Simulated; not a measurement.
# In8Co2La2, a composed functional: a self-consistent calculation at fixed positions

Program: an electronic-structure code (development build), plane waves with its own PAW datasets. The cell is a known structure type with other elements put in, then strained and with its atoms displaced. It was generated, and needn't be a real material.

## Input

Lengths are in Å, energies in eV and positions fractional. Keys for the starting density, mixing and convergence are left out.

```yaml
crystal:
  lattice:
    - [4.665117, 0.003698, -0.066993]
    - [2.325588, -8.711823, -0.000355]
    - [0.107933, 0.02833, -7.314969]
  atoms:
    - { symbol: In, position: [0.496473, 0.980779, 0.999862] }
    - { symbol: In, position: [0.487619, 0.980123, 0.528082] }
    - { symbol: Co, position: [0.748125, 0.468931, 0.776225] }
    - { symbol: Co, position: [0.243576, 0.536239, 0.203937] }
    - { symbol: In, position: [0.305696, 0.393989, 0.914032] }
    - { symbol: In, position: [0.678463, 0.604419, 0.470349] }
    - { symbol: In, position: [0.66158, 0.637092, 0.015961] }
    - { symbol: In, position: [0.305284, 0.390562, 0.510491] }
    - { symbol: La, position: [0.109773, 0.761092, 0.769804] }
    - { symbol: La, position: [0.818316, 0.210837, 0.278399] }
    - { symbol: In, position: [0.919727, 0.150419, 0.728929] }
    - { symbol: In, position: [0.109582, 0.850554, 0.245627] }
kpoints:
  mp_grid: { grid: [4, 2, 3], shift: [0.5, 0.5, 0.5] }
magnetization:
  spin_polarized: false
scf:
  occupations: { method: fermi_dirac }
  lower_state_search: "off"
hamiltonian:
  pseudopotentials: { kind: paw }
  xc:
    exchange: { pbe: { weight: 1.0, kappa: 0.769, mu: 0.2083 } }
    correlation: lda
basis:
  ecutwfc: 420
```

## Result

- Free energy: -68057.1021 eV per cell, -5671.4252 eV per atom (its zero depends on the PAW datasets)
- Energy extrapolated to zero smearing: -68056.9781 eV per cell
- Valence electrons: 160
- k-points at the start of the run: 12
- Spin: not polarised

Electrons near each atom are the smooth valence density's integral over a sphere (radii in Å: In 1.40, Co 1.39, La 1.40). The spheres may overlap, only waves up to 11 Å⁻¹ are summed, and the values aren't ionic charges.

| Atom | Electrons |
|---|---|
| In 1 | 11.49 |
| In 2 | 11.47 |
| Co 3 | 16.81 |
| Co 4 | 16.54 |
| In 5 | 11.65 |
| In 6 | 11.54 |
| In 7 | 11.73 |
| In 8 | 11.61 |
| La 9 | 8.26 |
| La 10 | 8.23 |
| In 11 | 11.46 |
| In 12 | 11.50 |

Long-wave Fourier components of the smooth valence density, as its integral over the cell times exp(-iG·r), in electrons:

| h k l | d, Å | Re | Im |
|---|---|---|---|
| 0 1 0 | 8.713 | -27.1 | 5.10 |
| 0 0 1 | 7.312 | 4.26 | 5.94 |
| 0 1 -1 | 5.623 | -19.3 | 9.84 |
| 0 1 1 | 5.580 | 9.03 | 4.33 |
| 1 0 0 | 4.507 | -11.6 | -1.95 |
| 1 1 0 | 4.503 | 4.52 | -1.86 |
| 0 2 0 | 4.357 | 32.9 | 1.71 |
| 1 0 1 | 3.889 | -22.9 | -2.51 |
| 1 1 1 | 3.880 | 20.2 | -2.11 |
| 1 1 -1 | 3.791 | -21.5 | 6.92 |
| 1 0 -1 | 3.786 | 20.5 | -2.43 |
| 0 2 -1 | 3.755 | 8.26 | -3.03 |
| 0 2 1 | 3.730 | -2.56 | 1.78 |
| 0 0 2 | 3.656 | -5.32 | 2.42 |

This state isn't known to be the ground state.
